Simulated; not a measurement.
# NiCl2, PBEsol: a self-consistent calculation at fixed positions

Program: an electronic-structure code (development build), plane waves with its own PAW datasets. The cell is a known structure type with other elements put in, at an estimated volume. It was generated, and needn't be a real material.

## Input

Lengths are in Å, energies in eV and positions fractional. Keys for the starting density, mixing and convergence are left out.

```yaml
crystal:
  lattice:
    - [3.585471, 0.0, 0.0]
    - [-1.792736, 3.105114, 0.0]
    - [0.0, -2.070073, 5.747673]
  atoms:
    - { symbol: Ni, position: [0.0, 0.0, 0.0] }
    - { symbol: Cl, position: [0.58673, 0.17347, 0.7602] }
    - { symbol: Cl, position: [0.41327, 0.82653, 0.2398] }
kpoints:
  mp_grid: { grid: [6, 6, 3], shift: [0.0, 0.0, 0.5] }
magnetization:
  spin_polarized: false
scf:
  occupations: { method: gaussian, width: 0.1554 }
  lower_state_search: "off"
hamiltonian:
  pseudopotentials: { kind: paw }
  xc: pbesol
basis:
  ecutwfc: 420
```

## Result

- Free energy: -7927.4197 eV per cell, -2642.4732 eV per atom (its zero depends on the PAW datasets)
- Energy extrapolated to zero smearing: -7927.3712 eV per cell
- Valence electrons: 32
- k-points at the start of the run: 34
- Spin: not polarised

Electrons near each atom are the smooth valence density's integral over a sphere (radii in Å: Ni 1.38, Cl 1.28). The spheres may overlap, only waves up to 11 Å⁻¹ are summed, and the values aren't ionic charges.

| Atom | Electrons |
|---|---|
| Ni 1 | 17.21 |
| Cl 2 | 6.13 |
| Cl 3 | 6.13 |

Long-wave Fourier components of the smooth valence density, as its integral over the cell times exp(-iG·r), in electrons:

| h k l | d, Å | Re | Im |
|---|---|---|---|
| 0 0 1 | 5.748 | 17.1 | 0.00 |
| 1 0 0 | 3.056 | 7.58 | 0.00 |
| 1 -1 0 | 3.056 | 7.58 | 0.00 |
| 0 1 -1 | 3.056 | 7.58 | 0.00 |
| 1 0 -1 | 2.921 | 16.4 | 0.00 |
| 1 -1 1 | 2.921 | 16.4 | 0.00 |
| 0 1 0 | 2.921 | 16.4 | 0.00 |
| 0 0 2 | 2.874 | 6.84 | 0.00 |
| 1 0 1 | 2.519 | 9.36 | 0.00 |
| 0 1 -2 | 2.519 | 9.36 | 0.00 |
| 1 -1 -1 | 2.519 | 9.36 | 0.00 |
| 1 0 -2 | 2.308 | 15.5 | 0.00 |
| 1 -1 2 | 2.308 | 15.5 | 0.00 |
| 0 1 1 | 2.308 | 15.5 | 0.00 |

This state isn't known to be the ground state.
